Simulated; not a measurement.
# ClFeO2, PBE0: a self-consistent calculation at fixed positions

Program: an electronic-structure code (development build), plane waves with its own PAW datasets. The cell is a known structure type with other elements put in, at an estimated volume. It was generated, and needn't be a real material.

## Input

Lengths are in Å, energies in eV and positions fractional. Keys for the starting density, mixing and convergence are left out.

```yaml
crystal:
  lattice:
    - [0.840079, -3.198767, 0.0]
    - [0.0, 1.709694, -2.831048]
    - [5.669961, 3.198767, 0.0]
  atoms:
    - { symbol: Cl, position: [0.0, 0.0, 0.0] }
    - { symbol: Fe, position: [0.5, 0.5, 0.5], spin: 4.0 }
    - { symbol: O, position: [0.11111, 0.88889, 0.33333] }
    - { symbol: O, position: [0.88889, 0.11111, 0.66667] }
kpoints:
  mp_grid: { grid: [6, 6, 3], shift: [0, 0, 0] }
magnetization:
  spin_polarized: true
scf:
  occupations: { method: fermi_dirac }
hamiltonian:
  pseudopotentials: { kind: paw }
  xc: pbe0
basis:
  ecutwfc: 420
```

## Result

- Free energy: -6691.4371 eV per cell, -1672.8593 eV per atom (its zero depends on the PAW datasets)
- Energy extrapolated to zero smearing: -6691.4371 eV per cell
- Valence electrons: 35
- k-points at the start of the run: 34
- Spin: collinear
- Total spin moment of the cell: about 5.0 μB

Electrons near each atom are the smooth valence density's integral over a sphere (radii in Å: Cl 1.28, Fe 1.40, O 0.95). The spheres may overlap, only waves up to 11 Å⁻¹ are summed, and the values aren't ionic charges. The spin moments are the program's own, from other spheres that don't overlap.

| Atom | Electrons | Spin moment, μB |
|---|---|---|
| Cl 1 | 6.02 | 0.02 |
| Fe 2 | 14.90 | 4.15 |
| O 3 | 5.58 | 0.30 |
| O 4 | 5.58 | 0.30 |

Long-wave Fourier components of the smooth valence density, as its integral over the cell times exp(-iG·r), in electrons:

| h k l | d, Å | Re | Im |
|---|---|---|---|
| 0 0 1 | 6.224 | -14.0 | 0.00 |
| 0 0 2 | 3.112 | 10.6 | 0.00 |
| 1 0 0 | 2.831 | -1.17 | 0.00 |
| 1 -1 -1 | 2.831 | -1.17 | 0.00 |
| 0 1 0 | 2.831 | -1.17 | 0.00 |
| 0 1 1 | 2.738 | 14.7 | 0.00 |
| 1 0 -1 | 2.738 | 14.7 | 0.00 |
| 1 -1 0 | 2.738 | 14.7 | 0.00 |
| 0 1 -1 | 2.441 | 4.98 | 0.00 |
| 1 0 1 | 2.441 | 4.98 | 0.00 |
| 1 -1 -2 | 2.441 | 4.98 | 0.00 |
| 0 1 2 | 2.273 | -13.9 | 0.00 |
| 1 0 -2 | 2.273 | -13.9 | 0.00 |
| 1 -1 1 | 2.273 | -13.9 | 0.00 |

This state isn't known to be the ground state. A hybrid can settle in a wrong state on a partly filled d or f shell, so these values are doubtful.
